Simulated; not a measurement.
# Ba4Cu2Br2O3, PBE +U: a self-consistent calculation at fixed positions

Program: an electronic-structure code (development build), plane waves with its own PAW datasets. The cell is a crystal's, with a point defect. It was generated, and needn't be a real material.

## Input

Lengths are in Å, energies in eV and positions fractional. Keys for the starting density, mixing and convergence are left out.

```yaml
crystal:
  lattice:
    - [6.353747, 3.625389, -0.061395]
    - [-2.096504, 3.588304, 0.021604]
    - [-2.202264, 1.192179, 9.961942]
  atoms:
    - { symbol: Ba, position: [0.374025, 0.883753, 0.240855] }
    - { symbol: Ba, position: [0.873529, 0.369982, 0.241691] }
    - { symbol: Ba, position: [0.124312, 0.620651, 0.758197] }
    - { symbol: Ba, position: [0.629341, 0.118772, 0.758638] }
    - { symbol: Cu, position: [0.251813, 0.252596, 0.501447] }
    - { symbol: Cu, position: [0.754337, 0.747813, 0.500652] }
    - { symbol: Br, position: [0.998565, 0.011173, 0.997396] }
    - { symbol: Br, position: [0.498722, 0.49502, 0.000845] }
    - { symbol: O, position: [0.724148, 0.837174, 0.317899] }
    - { symbol: O, position: [0.279869, 0.158279, 0.682528] }
    - { symbol: O, position: [0.78062, 0.652095, 0.681894] }
kpoints:
  mp_grid: { grid: [3, 5, 2], shift: [0.5, 0.5, 0.5] }
magnetization:
  spin_polarized: true
scf:
  occupations: { method: fermi_dirac, width: 0.0116 }
hamiltonian:
  pseudopotentials: { kind: paw }
  xc: pbe
  hubbard: { projectors: atomic, sites: [{ species: Cu, l: d, u_eff: 6.13 }] }
total_charge: -1
basis:
  ecutwfc: 420
```

## Result

- Free energy: -44319.5836 eV per cell, -4029.0531 eV per atom (its zero depends on the PAW datasets)
- Energy extrapolated to zero smearing: -44319.5830 eV per cell
- Valence electrons: 111
- k-points at the start of the run: 15
- Spin: collinear
- Total spin moment of the cell: about 0.6 μB

Electrons near each atom are the smooth valence density's integral over a sphere (radii in Å: Ba 1.40, Cu 1.40, Br 1.40, O 0.95). The spheres may overlap, only waves up to 11 Å⁻¹ are summed, and the values aren't ionic charges. The spin moments are the program's own, from other spheres that don't overlap.

| Atom | Electrons | Spin moment, μB |
|---|---|---|
| Ba 1 | 7.41 | 0.05 |
| Ba 2 | 7.43 | 0.02 |
| Ba 3 | 7.45 | 0.00 |
| Ba 4 | 7.45 | 0.00 |
| Cu 5 | 18.76 | 0.01 |
| Cu 6 | 19.19 | 0.00 |
| Br 7 | 6.15 | 0.01 |
| Br 8 | 6.14 | 0.01 |
| O 9 | 5.67 | 0.01 |
| O 10 | 5.68 | 0.00 |
| O 11 | 5.69 | 0.00 |

Long-wave Fourier components of the smooth valence density, as its integral over the cell times exp(-iG·r), in electrons:

| h k l | d, Å | Re | Im |
|---|---|---|---|
| 0 0 1 | 9.940 | -29.6 | 5.63 |
| 1 0 0 | 7.245 | -0.48 | 5.70 |
| 1 0 -1 | 6.282 | -5.01 | -3.39 |
| 1 0 1 | 5.505 | 4.95 | -0.98 |
| 0 0 2 | 4.970 | 7.84 | -4.31 |
| 1 0 -2 | 4.390 | 4.80 | -3.26 |
| 0 1 1 | 4.076 | 3.26 | -4.91 |
| 0 1 0 | 4.059 | 2.29 | 3.44 |
| 1 0 2 | 3.858 | -3.12 | -3.93 |
| 2 0 0 | 3.623 | -38.4 | 3.38 |
| 1 -1 -1 | 3.610 | -38.3 | -0.71 |
| 1 1 0 | 3.571 | -38.0 | -1.33 |
| 2 0 -1 | 3.565 | 31.4 | 2.46 |
| 0 1 2 | 3.537 | -5.62 | -0.60 |

This state isn't known to be the ground state.
